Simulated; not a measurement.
# Se8W4, BLYP with spin-orbit coupling: a self-consistent calculation at fixed positions

Program: an electronic-structure code (development build), plane waves with its own PAW datasets. The cell is a known structure type with other elements put in, at an estimated volume. It was generated, and needn't be a real material.

## Input

Lengths are in Å, energies in eV and positions fractional. Keys for the starting density, mixing and convergence are left out.

```yaml
crystal:
  lattice:
    - [5.668177, 0.0, 0.0]
    - [0.0, 10.005647, 0.0]
    - [0.0, 0.0, 7.313306]
  atoms:
    - { symbol: Se, position: [0.25, 0.709, 0.99] }
    - { symbol: Se, position: [0.25, 0.791, 0.49] }
    - { symbol: Se, position: [0.75, 0.291, 0.01] }
    - { symbol: Se, position: [0.75, 0.209, 0.51] }
    - { symbol: Se, position: [0.25, 0.42, 0.671] }
    - { symbol: Se, position: [0.25, 0.08, 0.171] }
    - { symbol: Se, position: [0.75, 0.58, 0.329] }
    - { symbol: Se, position: [0.75, 0.92, 0.829] }
    - { symbol: W, position: [0.25, 0.418, 0.226] }
    - { symbol: W, position: [0.25, 0.082, 0.726] }
    - { symbol: W, position: [0.75, 0.582, 0.774] }
    - { symbol: W, position: [0.75, 0.918, 0.274] }
kpoints:
  mp_grid: { grid: [3, 2, 3], shift: [0.5, 0.0, 0.5] }
magnetization:
  noncollinear: true
  spin_orbit: true
scf:
  occupations: { method: methfessel_paxton, width: 0.0141 }
hamiltonian:
  pseudopotentials: { kind: paw_fr }
  xc: blyp
total_charge: -1
basis:
  ecutwfc: 420
```

## Result

- Free energy: -85549.5427 eV per cell, -7129.1286 eV per atom (its zero depends on the PAW datasets)
- Energy extrapolated to zero smearing: -85549.5426 eV per cell
- Valence electrons: 185
- k-points at the start of the run: 8
- Spin: spinor wavefunctions, with every site's spin moment under 0.01 μB

Electrons near each atom are the smooth valence density's integral over a sphere (radii in Å: Se 1.40, W 1.40). The spheres may overlap, only waves up to 11 Å⁻¹ are summed, and the values aren't ionic charges.

| Atom | Electrons |
|---|---|
| Se 1 | 14.62 |
| Se 2 | 14.62 |
| Se 3 | 14.62 |
| Se 4 | 14.62 |
| Se 5 | 14.64 |
| Se 6 | 14.64 |
| Se 7 | 14.64 |
| Se 8 | 14.64 |
| W 9 | 11.65 |
| W 10 | 11.65 |
| W 11 | 11.65 |
| W 12 | 11.65 |

Long-wave Fourier components of the smooth valence density, as its integral over the cell times exp(-iG·r), in electrons:

| h k l | d, Å | Re | Im |
|---|---|---|---|
| 0 1 1 | 5.904 | 3.34 | 0.00 |
| 0 1 -1 | 5.904 | 3.34 | 0.00 |
| 0 2 0 | 5.003 | 3.57 | 0.00 |
| 1 1 0 | 4.932 | 5.80 | 0.00 |
| 1 -1 0 | 4.932 | -5.80 | 0.00 |
| 0 2 1 | 4.129 | -4.21 | 0.00 |
| 0 2 -1 | 4.129 | 4.21 | 0.00 |
| 1 1 1 | 4.089 | -7.64 | 0.00 |
| 1 1 -1 | 4.089 | 7.64 | 0.00 |
| 1 -1 1 | 4.089 | -7.64 | 0.00 |
| 1 -1 -1 | 4.089 | 7.64 | 0.00 |
| 0 0 2 | 3.657 | -11.6 | 0.00 |
| 0 1 2 | 3.434 | -29.5 | 0.00 |
| 0 1 -2 | 3.434 | 29.5 | 0.00 |

A later search on this cell and these settings reached a lower state, so the state above isn't the ground state.
